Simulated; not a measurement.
# NiTiF6, PBE with spin-orbit coupling: a self-consistent calculation at fixed positions

Program: an electronic-structure code (development build), plane waves with its own PAW datasets. The cell is a known structure type with other elements put in, at an estimated volume. It was generated, and needn't be a real material.

## Input

Lengths are in Å, energies in eV and positions fractional. Keys for the starting density, mixing and convergence are left out.

```yaml
crystal:
  lattice:
    - [5.001562, 0.0, 0.0]
    - [-2.5007805, 4.33148247, 0.0]
    - [0.0, -2.88765197, 4.60476761]
  atoms:
    - { symbol: Ni, position: [0.0, 0.0, 0.0], spin: 2, spin_axis: [0.0, -0.53128, 0.8472] }
    - { symbol: Ti, position: [0.5, 0.0, 0.5], spin: 1, spin_axis: [0.0, -0.53128, 0.8472] }
    - { symbol: F, position: [0.236, 0.876, 0.751] }
    - { symbol: F, position: [0.875, 0.111, 0.751] }
    - { symbol: F, position: [0.64, 0.515, 0.751] }
    - { symbol: F, position: [0.764, 0.124, 0.249] }
    - { symbol: F, position: [0.125, 0.889, 0.249] }
    - { symbol: F, position: [0.36, 0.485, 0.249] }
kpoints:
  mp_grid: { grid: [4, 5, 4], shift: [0.5, 0.5, 0.5] }
magnetization:
  noncollinear: true
  spin_orbit: true
scf:
  occupations: { method: fermi_dirac }
hamiltonian:
  pseudopotentials: { kind: paw_fr }
  xc: pbe
basis:
  ecutwfc: 420
```

## Result

- Free energy: -13194.5868 eV per cell, -1649.3234 eV per atom (its zero depends on the PAW datasets)
- Energy extrapolated to zero smearing: -13194.5837 eV per cell
- Valence electrons: 72
- k-points at the start of the run: 40
- Spin: spinor wavefunctions
- Total spin moment of the cell: about (0.0, -1.1, 1.7) μB

Electrons near each atom are the smooth valence density's integral over a sphere (radii in Å: Ni 1.38, Ti 1.40, F 0.96). The spheres may overlap, only waves up to 11 Å⁻¹ are summed, and the values aren't ionic charges. The spin moments are the program's own, under a smooth weight round each atom that overlaps its neighbours', so an atom can show some of a neighbour's spin and they needn't add up to the total.

| Atom | Electrons | Spin moment (x, y, z), μB |
|---|---|---|
| Ni 1 | 18.47 | 0.00, -0.86, 1.37 |
| Ti 2 | 11.27 | 0.00, -0.04, 0.07 |
| F 3 | 6.72 | 0.00, -0.07, 0.11 |
| F 4 | 6.72 | 0.00, -0.07, 0.11 |
| F 5 | 6.72 | 0.00, -0.07, 0.11 |
| F 6 | 6.72 | 0.00, -0.07, 0.11 |
| F 7 | 6.72 | 0.00, -0.07, 0.11 |
| F 8 | 6.72 | 0.00, -0.07, 0.11 |

Long-wave Fourier components of the smooth valence density, as its integral over the cell times exp(-iG·r), in electrons:

| h k l | d, Å | Re | Im |
|---|---|---|---|
| 0 0 1 | 4.605 | 6.68 | 0.00 |
| 0 1 -1 | 4.133 | 8.39 | 0.00 |
| 1 0 0 | 4.133 | 8.39 | 0.00 |
| 1 -1 0 | 4.133 | 8.39 | 0.00 |
| 0 1 0 | 3.670 | 28.2 | 0.00 |
| 1 0 -1 | 3.670 | 28.2 | 0.00 |
| 1 -1 1 | 3.670 | 28.2 | 0.00 |
| 1 0 1 | 2.700 | 14.2 | 0.00 |
| 1 -1 -1 | 2.700 | 14.2 | 0.00 |
| 0 1 -2 | 2.700 | 14.2 | 0.00 |
| 1 1 -1 | 2.501 | 4.95 | 0.00 |
| 1 -2 1 | 2.501 | 4.95 | 0.00 |
| 2 -1 0 | 2.501 | 4.95 | 0.00 |
| 0 1 1 | 2.329 | 4.65 | 0.00 |

This state isn't known to be the ground state.
